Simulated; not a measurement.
# YPd2In, RPBE: a self-consistent calculation at fixed positions

Program: an electronic-structure code (development build), plane waves with its own PAW datasets. The cell is a known structure type with other elements put in, at an estimated volume. It was generated, and needn't be a real material.

## Input

Lengths are in Å, energies in eV and positions fractional. Keys for the starting density, mixing and convergence are left out.

```yaml
crystal:
  lattice:
    - [0.0, 3.39287459, 3.39287459]
    - [3.39287459, 0.0, 3.39287459]
    - [3.39287459, 3.39287459, 0.0]
  atoms:
    - { symbol: "Y", position: [0.5, 0.5, 0.5] }
    - { symbol: Pd, position: [0.25, 0.25, 0.25] }
    - { symbol: Pd, position: [0.75, 0.75, 0.75] }
    - { symbol: In, position: [0.0, 0.0, 0.0] }
kpoints:
  mp_grid: { grid: [5, 5, 5], shift: [0.0, 0.0, 0.0] }
magnetization:
  spin_polarized: false
scf:
  occupations: { method: fermi_dirac }
  lower_state_search: "off"
hamiltonian:
  pseudopotentials: { kind: paw }
  xc: rpbe
basis:
  ecutwfc: 420
```

## Result

- Free energy: -23426.0632 eV per cell, -5856.5158 eV per atom (its zero depends on the PAW datasets)
- Energy extrapolated to zero smearing: -23426.0218 eV per cell
- Valence electrons: 60
- k-points at the start of the run: 10
- Spin: not polarised

Electrons near each atom are the smooth valence density's integral over a sphere (radii in Å: Y 1.40, Pd 1.40, In 1.40). The spheres may overlap, only waves up to 11 Å⁻¹ are summed, and the values aren't ionic charges.

| Atom | Electrons |
|---|---|
| Y 1 | 8.94 |
| Pd 2 | 17.29 |
| Pd 3 | 17.29 |
| In 4 | 11.52 |

Long-wave Fourier components of the smooth valence density, as its integral over the cell times exp(-iG·r), in electrons:

| h k l | d, Å | Re | Im |
|---|---|---|---|
| 0 0 1 | 3.918 | 2.41 | 0.00 |
| 0 1 0 | 3.918 | 2.41 | 0.00 |
| 1 0 0 | 3.918 | 2.41 | 0.00 |
| 1 1 1 | 3.918 | 2.41 | 0.00 |
| 0 1 1 | 3.393 | -11.2 | 0.00 |
| 1 0 1 | 3.393 | -11.2 | 0.00 |
| 1 1 0 | 3.393 | -11.2 | 0.00 |
| 1 1 2 | 2.399 | 28.7 | 0.00 |
| 1 2 1 | 2.399 | 28.7 | 0.00 |
| 1 -1 0 | 2.399 | 28.7 | 0.00 |
| 2 1 1 | 2.399 | 28.7 | 0.00 |
| 0 1 -1 | 2.399 | 28.7 | 0.00 |
| 1 0 -1 | 2.399 | 28.7 | 0.00 |
| 0 1 2 | 2.046 | 1.92 | 0.00 |

This state isn't known to be the ground state.
